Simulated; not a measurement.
# Ru2Sb4, r2SCAN with spin-orbit coupling: a self-consistent calculation at fixed positions

Program: an electronic-structure code (development build), plane waves with its own PAW datasets. The cell is strained, with displaced atoms. It was generated, and needn't be a real material.

## Input

Lengths are in Å, energies in eV and positions fractional. Keys for the starting density, mixing and convergence are left out.

```yaml
crystal:
  lattice:
    - [5.883528, -0.008368, 0.000724]
    - [-0.009385, 6.607901, 0.003718]
    - [0.000387, 0.001771, 3.139775]
  atoms:
    - { symbol: Ru, position: [0.998885, 0.002006, 0.992608], spin: 2, spin_axis: [0.00012, 0.00056, 1.0] }
    - { symbol: Ru, position: [0.516744, 0.508163, 0.478518], spin: -2, spin_axis: [0.00012, 0.00056, 1.0] }
    - { symbol: Sb, position: [0.191948, 0.356333, 0.995572] }
    - { symbol: Sb, position: [0.81771, 0.646012, 0.998236] }
    - { symbol: Sb, position: [0.680412, 0.15573, 0.506419] }
    - { symbol: Sb, position: [0.308303, 0.866147, 0.48186] }
kpoints:
  mp_grid: { grid: [3, 3, 6], shift: [0.0, 0.0, 0.5] }
magnetization:
  noncollinear: true
  spin_orbit: true
scf:
  occupations: { method: methfessel_paxton, width: 0.0549 }
hamiltonian:
  pseudopotentials: { kind: paw_fr }
  xc: r2scan
basis:
  ecutwfc: 500
```

## Result

- Free energy: -37723.0611 eV per cell, -6287.1768 eV per atom (its zero depends on the PAW datasets)
- Energy extrapolated to zero smearing: -37723.0611 eV per cell
- Valence electrons: 92
- k-points at the start of the run: 54
- Spin: spinor wavefunctions, with every site's spin moment under 0.01 μB

Electrons near each atom are the smooth valence density's integral over a sphere (radii in Å: Ru 1.40, Sb 1.40). The spheres may overlap, only waves up to 11 Å⁻¹ are summed, and the values aren't ionic charges.

| Atom | Electrons |
|---|---|
| Ru 1 | 15.47 |
| Ru 2 | 15.50 |
| Sb 3 | 13.25 |
| Sb 4 | 13.36 |
| Sb 5 | 13.30 |
| Sb 6 | 13.30 |

Long-wave Fourier components of the smooth valence density, as its integral over the cell times exp(-iG·r), in electrons:

| h k l | d, Å | Re | Im |
|---|---|---|---|
| 0 1 0 | 6.608 | -0.01 | -0.42 |
| 1 0 0 | 5.883 | -0.08 | 0.93 |
| 1 -1 0 | 4.400 | 14.4 | -2.98 |
| 1 1 0 | 4.388 | 14.1 | -1.59 |
| 0 2 0 | 3.304 | 11.6 | -0.61 |
| 0 0 1 | 3.140 | 0.14 | -1.22 |
| 2 0 0 | 2.942 | -5.51 | -2.01 |
| 1 -2 0 | 2.884 | -30.2 | -1.75 |
| 1 2 0 | 2.877 | 30.5 | -0.58 |
| 0 1 1 | 2.837 | -1.24 | 1.27 |
| 0 1 -1 | 2.835 | -3.59 | -0.77 |
| 1 0 1 | 2.770 | 29.9 | 1.05 |
| 1 0 -1 | 2.770 | 31.8 | -2.87 |
| 2 -1 0 | 2.690 | 18.4 | 1.08 |

This state isn't known to be the ground state.
